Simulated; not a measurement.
# SiMg2O4, r2SCAN: a self-consistent calculation at fixed positions

Program: an electronic-structure code (development build), plane waves with its own PAW datasets. The cell is strained, with displaced atoms. It was generated, and needn't be a real material.

## Input

Lengths are in Å, energies in eV and positions fractional. Keys for the starting density, mixing and convergence are left out.

```yaml
crystal:
  lattice:
    - [0.008559, 3.500511, -0.008343]
    - [3.501501, 0.008559, 0.010662]
    - [1.739158, 1.766954, -5.190428]
  atoms:
    - { symbol: Si, position: [0.92665, 0.982494, 0.036146] }
    - { symbol: Mg, position: [0.321871, 0.419917, 0.267039] }
    - { symbol: Mg, position: [0.657839, 0.593992, 0.76324] }
    - { symbol: O, position: [0.465459, 0.990823, 0.005473] }
    - { symbol: O, position: [0.989856, 0.473254, 0.019171] }
    - { symbol: O, position: [0.135318, 0.21213, 0.661378] }
    - { symbol: O, position: [0.826685, 0.886082, 0.300328] }
kpoints:
  mp_grid: { grid: [5, 5, 4], shift: [0.5, 0.5, 0.5] }
magnetization:
  spin_polarized: false
scf:
  occupations: { method: fermi_dirac }
  lower_state_search: "off"
hamiltonian:
  pseudopotentials: { kind: paw }
  xc: r2scan
basis:
  ecutwfc: 500
```

## Result

- Free energy: -6770.8064 eV per cell, -967.2581 eV per atom (its zero depends on the PAW datasets)
- Energy extrapolated to zero smearing: -6770.8064 eV per cell
- Valence electrons: 48
- k-points at the start of the run: 50
- Spin: not polarised

Electrons near each atom are the smooth valence density's integral over a sphere (radii in Å: Si 1.40, Mg 1.40, O 0.95). The spheres may overlap, only waves up to 11 Å⁻¹ are summed, and the values aren't ionic charges.

| Atom | Electrons |
|---|---|
| Si 1 | 8.55 |
| Mg 2 | 9.42 |
| Mg 3 | 9.24 |
| O 4 | 6.07 |
| O 5 | 6.06 |
| O 6 | 5.76 |
| O 7 | 6.14 |

Long-wave Fourier components of the smooth valence density, as the integral over the cell of the density times exp(-iG·r), in electrons:

| h k l | d, Å | Re | Im |
|---|---|---|---|
| 0 0 1 | 5.191 | 8.40 | -1.93 |
| 0 1 0 | 3.324 | -6.46 | -1.38 |
| 1 0 1 | 3.322 | -6.64 | 0.73 |
| 1 0 0 | 3.312 | -0.53 | 0.07 |
| 0 1 1 | 3.312 | -0.86 | -0.24 |
| 0 0 2 | 2.596 | -9.61 | -0.34 |
| 1 1 1 | 2.482 | 13.5 | -2.72 |
| 1 -1 0 | 2.470 | 11.0 | 4.48 |
| 0 1 -1 | 2.469 | 0.12 | 3.14 |
| 1 0 2 | 2.467 | -0.48 | -4.99 |
| 1 0 -1 | 2.455 | 3.69 | 1.93 |
| 0 1 2 | 2.454 | 3.46 | -2.07 |
| 1 1 0 | 2.240 | -10.0 | -0.98 |
| 1 1 2 | 2.238 | -9.82 | -1.01 |

This state isn't known to be the ground state.
